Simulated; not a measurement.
# O7S2Cd2, a composed functional: a self-consistent calculation at fixed positions

Program: an electronic-structure code (development build), plane waves with its own PAW datasets. The cell is a crystal's, with a point defect. It was generated, and needn't be a real material.

## Input

Lengths are in Å, energies in eV and positions fractional. Keys for the starting density, mixing and convergence are left out.

```yaml
crystal:
  lattice:
    - [4.764212, 0.008488, 0.001672]
    - [0.008526, 4.774297, -0.002589]
    - [0.002333, -0.003597, 6.617681]
  atoms:
    - { symbol: O, position: [0.374827, 0.651597, 0.003536] }
    - { symbol: O, position: [0.631493, 0.203863, 0.50345] }
    - { symbol: S, position: [0.654028, 0.711145, 0.985674] }
    - { symbol: S, position: [0.345492, 0.245861, 0.481907] }
    - { symbol: O, position: [0.676266, 0.03426, 0.001688] }
    - { symbol: Cd, position: [0.116393, 0.256086, 0.97392] }
    - { symbol: Cd, position: [0.84518, 0.769176, 0.47729] }
    - { symbol: O, position: [0.80142, 0.609282, 0.171731] }
    - { symbol: O, position: [0.813954, 0.594231, 0.8357] }
    - { symbol: O, position: [0.174638, 0.056418, 0.693819] }
    - { symbol: O, position: [0.169076, 0.078815, 0.328726] }
kpoints:
  mp_grid: { grid: [4, 4, 3], shift: [0.5, 0.5, 0.5] }
magnetization:
  spin_polarized: false
scf:
  occupations: { method: cold, width: 0.0516 }
  lower_state_search: "off"
hamiltonian:
  pseudopotentials: { kind: paw }
  xc: { exchange: r2scan, correlation: pbe }
basis:
  ecutwfc: 500
```

## Result

- Free energy: -22322.4330 eV per cell, -2029.3121 eV per atom (its zero depends on the PAW datasets)
- Energy extrapolated to zero smearing: -22322.4330 eV per cell
- Valence electrons: 94
- k-points at the start of the run: 24
- Spin: not polarised

Electrons near each atom are the smooth valence density's integral over a sphere (radii in Å: O 0.95, S 1.32, Cd 1.40). The spheres may overlap, only waves up to 11 Å⁻¹ are summed, and the values aren't ionic charges.

| Atom | Electrons |
|---|---|
| O 1 | 6.16 |
| O 2 | 6.08 |
| S 3 | 10.98 |
| S 4 | 7.97 |
| O 5 | 5.89 |
| Cd 6 | 18.57 |
| Cd 7 | 18.43 |
| O 8 | 6.01 |
| O 9 | 6.16 |
| O 10 | 5.65 |
| O 11 | 5.87 |

Long-wave Fourier components of the smooth valence density, as its integral over the cell times exp(-iG·r), in electrons:

| h k l | d, Å | Re | Im |
|---|---|---|---|
| 0 0 1 | 6.618 | 6.64 | 0.41 |
| 0 1 0 | 4.774 | 5.43 | -0.33 |
| 1 0 0 | 4.764 | 16.4 | 7.98 |
| 0 1 -1 | 3.874 | -14.6 | -11.3 |
| 0 1 1 | 3.870 | -6.12 | -11.1 |
| 1 0 1 | 3.868 | 3.56 | -10.7 |
| 1 0 -1 | 3.865 | -3.41 | -12.7 |
| 1 1 0 | 3.378 | -26.3 | -8.03 |
| 1 -1 0 | 3.366 | 28.7 | -4.71 |
| 0 0 2 | 3.309 | 35.3 | 10.2 |
| 1 1 -1 | 3.009 | -5.08 | -20.8 |
| 1 1 1 | 3.009 | 1.54 | -19.8 |
| 1 -1 1 | 3.002 | -6.37 | 24.9 |
| 1 -1 -1 | 2.999 | -2.78 | 27.4 |

This state isn't known to be the ground state.
